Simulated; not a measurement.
# Bi2O4ClEu, r2SCAN: a self-consistent calculation at fixed positions

Program: an electronic-structure code (development build), plane waves with its own PAW datasets. The cell is a slab in vacuum. It was generated, and needn't be a real material.

## Input

Lengths are in Å, energies in eV and positions fractional. Keys for the starting density, mixing and convergence are left out.

```yaml
crystal:
  lattice:
    - [3.872528, 0.0, 0.0]
    - [0.27576, 8.962484, 0.0]
    - [0.0, 0.0, 15.421792]
  atoms:
    - { symbol: Bi, position: [0.495751, 0.730977, 0.06267] }
    - { symbol: Bi, position: [0.446268, 0.288601, 0.058452] }
    - { symbol: O, position: [0.032011, 0.839157, 0.05874] }
    - { symbol: O, position: [0.465824, 0.865493, 0.187288] }
    - { symbol: O, position: [0.005172, 0.189443, 0.055977] }
    - { symbol: O, position: [0.547457, 0.152073, 0.172257] }
    - { symbol: Cl, position: [0.999596, 0.503825, 0.16714] }
    - { symbol: Eu, position: [0.021435, 0.000103, 0.173586] }
kpoints:
  mp_grid: { grid: [5, 2, 1], shift: [0.5, 0.0, 0.0] }
magnetization:
  spin_polarized: true
scf:
  occupations: { method: methfessel_paxton, width: 0.0287 }
hamiltonian:
  pseudopotentials: { kind: paw }
  xc: r2scan
basis:
  ecutwfc: 500
```

## Result

- Free energy: -36961.2759 eV per cell, -4620.1595 eV per atom (its zero depends on the PAW datasets)
- Energy extrapolated to zero smearing: -36961.2759 eV per cell
- Valence electrons: 78
- k-points at the start of the run: 6
- Spin: collinear
- Total spin moment of the cell: about 6.0 μB

Electrons near each atom are the smooth valence density's integral over a sphere (radii in Å: Bi 1.40, O 0.95, Cl 1.28, Eu 1.40). The spheres may overlap, only waves up to 11 Å⁻¹ are summed, and the values aren't ionic charges. The spin moments are the program's own, from other spheres that don't overlap.

| Atom | Electrons | Spin moment, μB |
|---|---|---|
| Bi 1 | 12.73 | 0.00 |
| Bi 2 | 12.88 | 0.00 |
| O 3 | 5.74 | -0.01 |
| O 4 | 5.67 | -0.10 |
| O 5 | 5.75 | -0.01 |
| O 6 | 5.65 | -0.11 |
| Cl 7 | 6.15 | 0.00 |
| Eu 8 | 14.87 | 5.91 |

Long-wave Fourier components of the smooth valence density, as the integral over the cell of the density times exp(-iG·r), in electrons:

| h k l | d, Å | Re | Im |
|---|---|---|---|
| 0 0 1 | 15.422 | 54.2 | -46.5 |
| 0 1 0 | 8.963 | 16.7 | -0.51 |
| 0 1 1 | 7.749 | 7.81 | -15.3 |
| 0 1 -1 | 7.749 | 7.24 | 13.5 |
| 0 0 2 | 7.711 | 8.47 | -53.0 |
| 0 1 2 | 5.845 | -9.07 | -13.5 |
| 0 1 -2 | 5.845 | -8.50 | 11.0 |
| 0 0 3 | 5.141 | -14.8 | -26.2 |
| 0 2 0 | 4.481 | -10.8 | 3.61 |
| 0 1 3 | 4.459 | -14.0 | 1.88 |
| 0 1 -3 | 4.459 | -12.4 | -3.02 |
| 0 2 1 | 4.303 | -15.1 | -0.84 |
| 0 2 -1 | 4.303 | -18.0 | 6.52 |
| 0 2 2 | 3.874 | -23.5 | 6.33 |

This state isn't known to be the ground state.
